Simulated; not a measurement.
# Ti2As2Te2, BLYP: a self-consistent calculation at fixed positions

Program: an electronic-structure code (development build), plane waves with its own PAW datasets. The cell matches entry 4313611 of the Crystallography Open Database, at 1.050 times its volume per atom.

## Input

Lengths are in Å, energies in eV and positions fractional. Keys for the starting density, mixing and convergence are left out.

```yaml
crystal:
  lattice:
    - [0.0, 5.334886, 0.0]
    - [3.631394, 0.0, 0.0]
    - [1.815697, 2.667443, -6.501547]
  atoms:
    - { symbol: Ti, position: [0.11847, 0.61847, 0.76306] }
    - { symbol: Ti, position: [0.88153, 0.38153, 0.23694] }
    - { symbol: As, position: [0.25672, 0.0, 0.0] }
    - { symbol: As, position: [0.74328, 0.0, 0.0] }
    - { symbol: Te, position: [0.29073, 0.29073, 0.41854] }
    - { symbol: Te, position: [0.70927, 0.70927, 0.58146] }
kpoints:
  mp_grid: { grid: [4, 5, 3], shift: [0.5, 0.0, 0.5] }
magnetization:
  spin_polarized: false
scf:
  occupations: { method: gaussian, width: 0.0161 }
  lower_state_search: "off"
hamiltonian:
  pseudopotentials: { kind: paw }
  xc: blyp
basis:
  ecutwfc: 420
```

## Result

- Free energy: -28742.9435 eV per cell, -4790.4906 eV per atom (its zero depends on the PAW datasets)
- Energy extrapolated to zero smearing: -28742.9434 eV per cell
- Valence electrons: 86
- k-points at the start of the run: 30
- Spin: not polarised

Electrons near each atom are the smooth valence density's integral over a sphere (radii in Å: Ti 1.40, As 1.40, Te 1.40). The spheres may overlap, only waves up to 11 Å⁻¹ are summed, and the values aren't ionic charges.

| Atom | Electrons |
|---|---|
| Ti 1 | 10.84 |
| Ti 2 | 10.84 |
| As 3 | 14.13 |
| As 4 | 14.13 |
| Te 5 | 14.20 |
| Te 6 | 14.20 |

Long-wave Fourier components of the smooth valence density, as its integral over the cell times exp(-iG·r), in electrons:

| h k l | d, Å | Re | Im |
|---|---|---|---|
| 0 0 1 | 6.502 | 4.45 | 0.00 |
| 1 0 0 | 4.936 | 6.75 | 0.00 |
| 1 0 1 | 4.936 | 6.75 | 0.00 |
| 0 1 0 | 3.498 | 4.67 | 0.00 |
| 0 1 1 | 3.498 | 4.67 | 0.00 |
| 1 0 2 | 3.364 | 3.72 | 0.00 |
| 1 0 -1 | 3.364 | 3.72 | 0.00 |
| 0 0 2 | 3.251 | 16.4 | 0.00 |
| 1 1 1 | 3.002 | 3.43 | 0.00 |
| 1 -1 0 | 3.002 | 3.43 | 0.00 |
| 0 1 2 | 2.784 | 39.7 | 0.00 |
| 0 1 -1 | 2.784 | 39.7 | 0.00 |
| 1 1 0 | 2.725 | -16.9 | 0.00 |
| 1 -1 1 | 2.725 | -16.9 | 0.00 |

This state isn't known to be the ground state.
